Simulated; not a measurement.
# O8Dy2As2, a composed functional: a self-consistent calculation at fixed positions

Program: an electronic-structure code (development build), plane waves with its own PAW datasets. The cell is a known structure type with other elements put in, at an estimated volume. It was generated, and needn't be a real material.

## Input

Lengths are in Å, energies in eV and positions fractional. Keys for the starting density, mixing and convergence are left out.

```yaml
crystal:
  lattice:
    - [-3.715003, 3.684446, 3.24629]
    - [3.715003, -3.684446, 3.24629]
    - [3.715003, 3.684446, -3.24629]
  atoms:
    - { symbol: O, position: [0.785, 0.34, 0.055] }
    - { symbol: O, position: [0.785, 0.73, 0.445] }
    - { symbol: O, position: [0.215, 0.27, 0.555] }
    - { symbol: O, position: [0.215, 0.66, 0.945] }
    - { symbol: Dy, position: [0.125, 0.875, 0.25] }
    - { symbol: Dy, position: [0.875, 0.125, 0.75] }
    - { symbol: O, position: [0.634, 0.188, 0.446] }
    - { symbol: O, position: [0.242, 0.188, 0.054] }
    - { symbol: O, position: [0.366, 0.812, 0.554] }
    - { symbol: O, position: [0.758, 0.812, 0.946] }
    - { symbol: As, position: [0.625, 0.375, 0.25] }
    - { symbol: As, position: [0.375, 0.625, 0.75] }
kpoints:
  mp_grid: { grid: [4, 4, 4], shift: [0.0, 0.0, 0.0] }
magnetization:
  spin_polarized: false
scf:
  occupations: { method: methfessel_paxton, width: 0.0124 }
  lower_state_search: "off"
hamiltonian:
  pseudopotentials: { kind: paw }
  xc:
    exchange: { pbe: { weight: 1.0, kappa: 0.885, mu: 0.2799 } }
    correlation: pbesol
basis:
  ecutwfc: 420
```

## Result

- Free energy: -35759.2917 eV per cell, -2979.9410 eV per atom (its zero depends on the PAW datasets)
- Energy extrapolated to zero smearing: -35759.2916 eV per cell
- Valence electrons: 118
- k-points at the start of the run: 18
- Spin: not polarised

Electrons near each atom are the smooth valence density's integral over a sphere (radii in Å: O 0.95, Dy 1.40, As 1.40). The spheres may overlap, only waves up to 11 Å⁻¹ are summed, and the values aren't ionic charges.

| Atom | Electrons |
|---|---|
| O 1 | 5.67 |
| O 2 | 5.67 |
| O 3 | 5.67 |
| O 4 | 5.67 |
| Dy 5 | 17.75 |
| Dy 6 | 17.75 |
| O 7 | 5.63 |
| O 8 | 5.63 |
| O 9 | 5.63 |
| O 10 | 5.63 |
| As 11 | 15.16 |
| As 12 | 15.16 |

Long-wave Fourier components of the smooth valence density, as its integral over the cell times exp(-iG·r), in electrons:

| h k l | d, Å | Re | Im |
|---|---|---|---|
| 1 0 -1 | 4.889 | 6.55 | 0.00 |
| 0 1 0 | 4.889 | 6.55 | 0.00 |
| 0 1 -1 | 4.872 | -3.44 | 0.00 |
| 1 0 0 | 4.872 | 3.44 | 0.00 |
| 1 -1 -1 | 3.715 | 54.9 | 0.00 |
| 1 -1 1 | 3.684 | -54.5 | 0.00 |
| 1 1 -1 | 3.246 | 3.66 | 0.00 |
| 2 -1 -1 | 2.954 | -4.51 | 0.00 |
| 0 1 1 | 2.954 | -4.51 | 0.00 |
| 1 0 -2 | 2.954 | 4.51 | 0.00 |
| 1 -2 0 | 2.954 | 4.51 | 0.00 |
| 0 1 -2 | 2.942 | 7.21 | 0.00 |
| 1 0 1 | 2.942 | 7.21 | 0.00 |
| 1 -2 1 | 2.942 | 7.21 | 0.00 |

This state isn't known to be the ground state.
